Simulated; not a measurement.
# Pr2O6Cl2Mn4Yb2, r2SCAN: a self-consistent calculation at fixed positions

Program: an electronic-structure code (development build), plane waves with its own PAW datasets. The cell is a stack of two films. It was generated, and needn't be a real material.

## Input

Lengths are in Å, energies in eV and positions fractional. Keys for the starting density, mixing and convergence are left out.

```yaml
crystal:
  lattice:
    - [3.852294, 0.009638, 0.054632]
    - [0.016047, 6.493856, -0.004055]
    - [0.157685, -0.007028, 11.187826]
  atoms:
    - { symbol: Pr, position: [0.366455, 0.748711, 0.097226] }
    - { symbol: Pr, position: [0.845873, 0.37927, 0.307187] }
    - { symbol: O, position: [0.905404, 0.574155, 0.096894] }
    - { symbol: O, position: [0.292996, 0.568199, 0.289291] }
    - { symbol: Cl, position: [0.35001, 0.190755, 0.103807] }
    - { symbol: Cl, position: [0.886819, 0.91946, 0.306612] }
    - { symbol: O, position: [0.555347, 0.66992, 0.475798] }
    - { symbol: O, position: [0.053604, 0.668496, 0.745651] }
    - { symbol: O, position: [0.070341, 0.157416, 0.572299] }
    - { symbol: O, position: [0.560592, 0.190198, 0.840232] }
    - { symbol: Mn, position: [0.546704, 0.023036, 0.487044] }
    - { symbol: Mn, position: [0.03176, 0.02926, 0.751749] }
    - { symbol: Mn, position: [0.062345, 0.786758, 0.575187] }
    - { symbol: Mn, position: [0.53983, 0.793899, 0.83436] }
    - { symbol: Yb, position: [0.539393, 0.406111, 0.655336] }
    - { symbol: Yb, position: [0.036307, 0.41379, 0.928005] }
kpoints:
  mp_grid: { grid: [5, 3, 2], shift: [0.5, 0.5, 0.5] }
magnetization:
  spin_polarized: false
scf:
  occupations: { method: fermi_dirac }
  lower_state_search: standard
hamiltonian:
  pseudopotentials: { kind: paw }
  xc: r2scan
basis:
  ecutwfc: 500
```

## Result

- Free energy: -62703.3448 eV per cell, -3918.9591 eV per atom (its zero depends on the PAW datasets)
- Energy extrapolated to zero smearing: -62702.6942 eV per cell
- Valence electrons: 184
- k-points at the start of the run: 15
- Spin: not polarised

Electrons near each atom are the smooth valence density's integral over a sphere (radii in Å: Pr 1.40, O 0.95, Cl 1.28, Mn 1.40, Yb 1.40). The spheres may overlap, only waves up to 11 Å⁻¹ are summed, and the values aren't ionic charges.

| Atom | Electrons |
|---|---|
| Pr 1 | 10.51 |
| Pr 2 | 10.39 |
| O 3 | 5.77 |
| O 4 | 5.67 |
| Cl 5 | 6.28 |
| Cl 6 | 6.25 |
| O 7 | 5.48 |
| O 8 | 5.56 |
| O 9 | 5.53 |
| O 10 | 5.52 |
| Mn 11 | 14.15 |
| Mn 12 | 14.23 |
| Mn 13 | 14.25 |
| Mn 14 | 14.15 |
| Yb 15 | 21.94 |
| Yb 16 | 22.05 |

Long-wave Fourier components of the smooth valence density, as its integral over the cell times exp(-iG·r), in electrons:

| h k l | d, Å | Re | Im |
|---|---|---|---|
| 0 0 1 | 11.184 | -8.14 | 36.7 |
| 0 1 0 | 6.494 | -13.5 | 4.30 |
| 0 1 -1 | 5.619 | -24.1 | -6.78 |
| 0 1 1 | 5.612 | -15.2 | 0.22 |
| 0 0 2 | 5.592 | -2.72 | -4.63 |
| 0 1 -2 | 4.240 | -2.88 | -1.32 |
| 0 1 2 | 4.235 | 4.64 | 4.64 |
| 1 0 0 | 3.851 | 2.24 | -2.62 |
| 0 0 3 | 3.728 | -4.29 | 11.0 |
| 1 0 1 | 3.673 | 16.3 | -9.54 |
| 1 0 -1 | 3.610 | 13.8 | -9.79 |
| 1 1 0 | 3.320 | 3.17 | -2.13 |
| 1 -1 0 | 3.305 | -9.88 | 0.91 |
| 0 2 0 | 3.247 | 5.26 | 18.3 |

This state isn't known to be the ground state.
